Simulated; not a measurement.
# Pd2Eu2Tl4, r2SCAN: a self-consistent calculation at fixed positions

Program: an electronic-structure code (development build), plane waves with its own PAW datasets. The cell is strained, with displaced atoms. It was generated, and needn't be a real material.

## Input

Lengths are in Å, energies in eV and positions fractional. Keys for the starting density, mixing and convergence are left out.

```yaml
crystal:
  lattice:
    - [4.350743, -0.00403, -0.004528]
    - [2.180233, -5.316119, -0.049596]
    - [0.00823, -0.071316, -7.803493]
  atoms:
    - { symbol: Pd, position: [0.283026, 0.432353, 0.765811] }
    - { symbol: Pd, position: [0.695758, 0.57313, 0.261176] }
    - { symbol: Eu, position: [0.567254, 0.867236, 0.758105] }
    - { symbol: Eu, position: [0.435615, 0.140821, 0.258748] }
    - { symbol: Tl, position: [0.163492, 0.717613, 0.452675] }
    - { symbol: Tl, position: [0.840056, 0.31232, 0.959226] }
    - { symbol: Tl, position: [0.853423, 0.291316, 0.552984] }
    - { symbol: Tl, position: [0.13954, 0.711225, 0.037814] }
kpoints:
  mp_grid: { grid: [5, 4, 3], shift: [0.5, 0.0, 0.5] }
magnetization:
  spin_polarized: false
scf:
  occupations: { method: fermi_dirac }
  lower_state_search: standard
hamiltonian:
  pseudopotentials: { kind: paw }
  xc: r2scan
basis:
  ecutwfc: 500
```

## Result

- Free energy: -77354.7218 eV per cell, -9669.3402 eV per atom (its zero depends on the PAW datasets)
- Energy extrapolated to zero smearing: -77354.5534 eV per cell
- Valence electrons: 122
- k-points at the start of the run: 31
- Spin: not polarised

Electrons near each atom are the smooth valence density's integral over a sphere (radii in Å: Pd 1.40, Eu 1.40, Tl 1.40). The spheres may overlap, only waves up to 11 Å⁻¹ are summed, and the values aren't ionic charges.

| Atom | Electrons |
|---|---|
| Pd 1 | 17.50 |
| Pd 2 | 17.48 |
| Eu 3 | 14.73 |
| Eu 4 | 14.72 |
| Tl 5 | 11.48 |
| Tl 6 | 11.51 |
| Tl 7 | 11.48 |
| Tl 8 | 11.51 |

Long-wave Fourier components of the smooth valence density, as its integral over the cell times exp(-iG·r), in electrons:

| h k l | d, Å | Re | Im |
|---|---|---|---|
| 0 0 1 | 7.803 | 0.87 | 0.57 |
| 0 1 0 | 5.313 | -21.6 | 0.65 |
| 0 1 1 | 4.429 | 1.62 | -0.10 |
| 0 1 -1 | 4.355 | -5.58 | 0.51 |
| 1 1 0 | 4.029 | -3.59 | -0.58 |
| 1 0 0 | 4.024 | -8.77 | -0.16 |
| 0 0 2 | 3.901 | -21.0 | 6.94 |
| 1 1 1 | 3.593 | -10.9 | 0.75 |
| 1 0 -1 | 3.583 | -8.35 | -2.62 |
| 1 0 1 | 3.569 | 9.72 | 1.46 |
| 1 1 -1 | 3.567 | 8.09 | 4.10 |
| 0 1 2 | 3.172 | 0.50 | -1.90 |
| 0 1 -2 | 3.118 | 3.53 | 3.23 |
| 1 1 2 | 2.815 | 32.3 | -2.72 |

This state isn't known to be the ground state.
